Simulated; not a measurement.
# F6NaBr2Rh, r2SCAN: a self-consistent calculation at fixed positions

Program: an electronic-structure code (development build), plane waves with its own PAW datasets. The cell is a known structure type with other elements put in, at an estimated volume. It was generated, and needn't be a real material.

## Input

Lengths are in Å, energies in eV and positions fractional. Keys for the starting density, mixing and convergence are left out.

```yaml
crystal:
  lattice:
    - [0.0, 4.33044895, 4.33044895]
    - [4.33044895, 0.0, 4.33044895]
    - [4.33044895, 4.33044895, 0.0]
  atoms:
    - { symbol: F, position: [0.767, 0.233, 0.233] }
    - { symbol: F, position: [0.233, 0.767, 0.233] }
    - { symbol: F, position: [0.233, 0.767, 0.767] }
    - { symbol: F, position: [0.767, 0.233, 0.767] }
    - { symbol: F, position: [0.233, 0.233, 0.767] }
    - { symbol: F, position: [0.767, 0.767, 0.233] }
    - { symbol: Na, position: [0.5, 0.5, 0.5] }
    - { symbol: Br, position: [0.25, 0.25, 0.25] }
    - { symbol: Br, position: [0.75, 0.75, 0.75] }
    - { symbol: Rh, position: [0.0, 0.0, 0.0] }
kpoints:
  mp_grid: { grid: [4, 4, 4], shift: [0.0, 0.0, 0.0] }
magnetization:
  spin_polarized: false
scf:
  occupations: { method: fermi_dirac }
  lower_state_search: "off"
hamiltonian:
  pseudopotentials: { kind: paw }
  xc: r2scan
basis:
  ecutwfc: 500
```

## Result

- Free energy: -18343.2330 eV per cell, -1834.3233 eV per atom (its zero depends on the PAW datasets)
- Energy extrapolated to zero smearing: -18342.9871 eV per cell
- Valence electrons: 82
- k-points at the start of the run: 8
- Spin: not polarised

Electrons near each atom are the smooth valence density's integral over a sphere (radii in Å: F 0.96, Na 1.40, Br 1.40, Rh 1.40). The spheres may overlap, only waves up to 11 Å⁻¹ are summed, and the values aren't ionic charges.

| Atom | Electrons |
|---|---|
| F 1 | 6.62 |
| F 2 | 6.62 |
| F 3 | 6.62 |
| F 4 | 6.62 |
| F 5 | 6.62 |
| F 6 | 6.62 |
| Na 7 | 8.31 |
| Br 8 | 5.65 |
| Br 9 | 5.65 |
| Rh 10 | 16.18 |

Long-wave Fourier components of the smooth valence density, as its integral over the cell times exp(-iG·r), in electrons:

| h k l | d, Å | Re | Im |
|---|---|---|---|
| 0 0 1 | 5.000 | 10.1 | 0.00 |
| 0 1 0 | 5.000 | 10.1 | 0.00 |
| 1 0 0 | 5.000 | 10.1 | 0.00 |
| 1 1 1 | 5.000 | 10.1 | 0.00 |
| 0 1 1 | 4.330 | 24.3 | 0.00 |
| 1 0 1 | 4.330 | 24.3 | 0.00 |
| 1 1 0 | 4.330 | 24.3 | 0.00 |
| 0 1 -1 | 3.062 | 12.4 | 0.00 |
| 1 0 -1 | 3.062 | 12.4 | 0.00 |
| 1 1 2 | 3.062 | 12.4 | 0.00 |
| 1 -1 0 | 3.062 | 12.4 | 0.00 |
| 1 2 1 | 3.062 | 12.4 | 0.00 |
| 2 1 1 | 3.062 | 12.4 | 0.00 |
| 0 1 2 | 2.611 | 1.92 | 0.00 |

This state isn't known to be the ground state.
